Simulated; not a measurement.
# Cu2FeSnS4, r2SCAN: a self-consistent calculation at fixed positions

Program: an electronic-structure code (development build), plane waves with its own PAW datasets. The cell is strained, with displaced atoms. It was generated, and needn't be a real material.

## Input

Lengths are in Å, energies in eV and positions fractional. Keys for the starting density, mixing and convergence are left out.

```yaml
crystal:
  lattice:
    - [0.007532, 5.356308, 0.131098]
    - [5.623304, 0.007532, -0.002129]
    - [2.817513, 2.552903, -5.482457]
  atoms:
    - { symbol: Cu, position: [0.738657, 0.232871, 0.517025] }
    - { symbol: Cu, position: [0.230345, 0.741622, 0.504632] }
    - { symbol: Fe, position: [0.006331, 0.987561, 0.039372] }
    - { symbol: Sn, position: [0.497784, 0.51327, 0.994734] }
    - { symbol: S, position: [0.61487, 0.637003, 0.251149] }
    - { symbol: S, position: [0.382146, 0.887099, 0.75724] }
    - { symbol: S, position: [0.091064, 0.121548, 0.229027] }
    - { symbol: S, position: [0.905425, 0.385212, 0.724243] }
kpoints:
  mp_grid: { grid: [4, 4, 3], shift: [0.5, 0.0, 0.0] }
magnetization:
  spin_polarized: false
scf:
  occupations: { method: fermi_dirac }
  lower_state_search: "off"
hamiltonian:
  pseudopotentials: { kind: paw }
  xc: r2scan
basis:
  ecutwfc: 500
```

## Result

- Free energy: -27410.5540 eV per cell, -3426.3193 eV per atom (its zero depends on the PAW datasets)
- Energy extrapolated to zero smearing: -27410.4591 eV per cell
- Valence electrons: 92
- k-points at the start of the run: 24
- Spin: not polarised

Electrons near each atom are the smooth valence density's integral over a sphere (radii in Å: Cu 1.40, Fe 1.40, Sn 1.40, S 1.32). The spheres may overlap, only waves up to 11 Å⁻¹ are summed, and the values aren't ionic charges.

| Atom | Electrons |
|---|---|
| Cu 1 | 18.53 |
| Cu 2 | 18.51 |
| Fe 3 | 15.90 |
| Sn 4 | 12.37 |
| S 5 | 5.43 |
| S 6 | 5.49 |
| S 7 | 5.76 |
| S 8 | 5.36 |

Long-wave Fourier components of the smooth valence density, as the integral over the cell of the density times exp(-iG·r), in electrons:

| h k l | d, Å | Re | Im |
|---|---|---|---|
| 0 0 1 | 5.542 | -9.28 | -0.78 |
| 0 1 1 | 5.017 | 4.63 | -1.85 |
| 0 1 0 | 5.013 | 4.18 | 2.31 |
| 1 0 0 | 4.912 | 4.57 | -0.59 |
| 1 0 1 | 4.732 | 1.09 | -5.30 |
| 1 1 1 | 3.882 | -9.44 | -8.80 |
| 1 -1 0 | 3.871 | -9.69 | 0.46 |
| 1 1 0 | 3.232 | 49.5 | -6.42 |
| 1 -1 -1 | 3.227 | 50.3 | 16.3 |
| 1 1 2 | 3.130 | 47.5 | 6.82 |
| 1 -1 1 | 3.123 | 49.9 | -15.6 |
| 1 0 -1 | 3.111 | 2.56 | 2.05 |
| 0 1 2 | 3.089 | -0.65 | -4.57 |
| 0 1 -1 | 3.087 | 1.40 | 4.57 |

This state isn't known to be the ground state. Spin polarisation was switched off, and a magnetic state may lie much lower.
